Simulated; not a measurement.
# Mn2Cs2C6N6, r2SCAN: a self-consistent calculation at fixed positions

Program: an electronic-structure code (development build), plane waves with its own PAW datasets. The cell is strained, with displaced atoms. It was generated, and needn't be a real material.

## Input

Lengths are in Å, energies in eV and positions fractional. Keys for the starting density, mixing and convergence are left out.

```yaml
crystal:
  lattice:
    - [-0.02539, 5.201021, 5.310142]
    - [5.525189, -0.077318, 5.36207]
    - [5.500851, 5.228611, -0.05298]
  atoms:
    - { symbol: Mn, position: [0.00041, 0.004235, 0.001805] }
    - { symbol: Mn, position: [0.504325, 0.503104, 0.493678] }
    - { symbol: Cs, position: [0.257463, 0.245402, 0.244554] }
    - { symbol: Cs, position: [0.748434, 0.752748, 0.747263] }
    - { symbol: C, position: [0.690004, 0.312812, 0.313518] }
    - { symbol: C, position: [0.314056, 0.680865, 0.316512] }
    - { symbol: C, position: [0.323338, 0.681291, 0.68446] }
    - { symbol: C, position: [0.678285, 0.31102, 0.691378] }
    - { symbol: C, position: [0.311507, 0.321301, 0.681228] }
    - { symbol: C, position: [0.693786, 0.676646, 0.314751] }
    - { symbol: "N", position: [0.800459, 0.202704, 0.204441] }
    - { symbol: "N", position: [0.204181, 0.794231, 0.204584] }
    - { symbol: "N", position: [0.207588, 0.797994, 0.788267] }
    - { symbol: "N", position: [0.795614, 0.207194, 0.793949] }
    - { symbol: "N", position: [0.203493, 0.207987, 0.795743] }
    - { symbol: "N", position: [0.794633, 0.789403, 0.202119] }
kpoints:
  mp_grid: { grid: [3, 3, 3], shift: [0.0, 0.0, 0.0] }
magnetization:
  spin_polarized: false
scf:
  occupations: { method: fermi_dirac }
  lower_state_search: "off"
hamiltonian:
  pseudopotentials: { kind: paw }
  xc: r2scan
basis:
  ecutwfc: 500
```

## Result

- Free energy: -22999.2001 eV per cell, -1437.4500 eV per atom (its zero depends on the PAW datasets)
- Energy extrapolated to zero smearing: -22999.0246 eV per cell
- Valence electrons: 102
- k-points at the start of the run: 14
- Spin: not polarised

Electrons near each atom are the smooth valence density's integral over a sphere (radii in Å: Mn 1.40, Cs 1.40, C 1.06, N 1.02). The spheres may overlap, only waves up to 11 Å⁻¹ are summed, and the values aren't ionic charges.

| Atom | Electrons |
|---|---|
| Mn 1 | 14.14 |
| Mn 2 | 15.67 |
| Cs 3 | 6.66 |
| Cs 4 | 6.66 |
| C 5 | 4.40 |
| C 6 | 4.64 |
| C 7 | 4.37 |
| C 8 | 4.67 |
| C 9 | 4.51 |
| C 10 | 4.71 |
| N 11 | 5.22 |
| N 12 | 5.35 |
| N 13 | 5.18 |
| N 14 | 5.36 |
| N 15 | 5.28 |
| N 16 | 5.37 |

Long-wave Fourier components of the smooth valence density, as its integral over the cell times exp(-iG·r), in electrons:

| h k l | d, Å | Re | Im |
|---|---|---|---|
| 0 1 0 | 6.269 | -0.97 | -0.21 |
| 0 0 1 | 6.232 | -0.69 | -0.60 |
| 1 0 0 | 6.186 | -0.91 | 0.39 |
| 1 1 1 | 6.147 | -1.06 | -0.43 |
| 0 1 1 | 5.526 | 33.4 | -0.61 |
| 1 1 0 | 5.362 | 33.2 | -1.03 |
| 1 0 1 | 5.253 | 33.2 | -0.30 |
| 1 0 -1 | 3.849 | 24.8 | -0.23 |
| 1 2 1 | 3.847 | 24.8 | -0.89 |
| 1 -1 0 | 3.825 | 25.0 | 0.17 |
| 0 1 -1 | 3.790 | 24.6 | -1.30 |
| 1 1 2 | 3.789 | 24.4 | 0.30 |
| 2 1 1 | 3.716 | 24.1 | -1.80 |
| 0 2 1 | 3.321 | -2.40 | -0.70 |

This state isn't known to be the ground state.
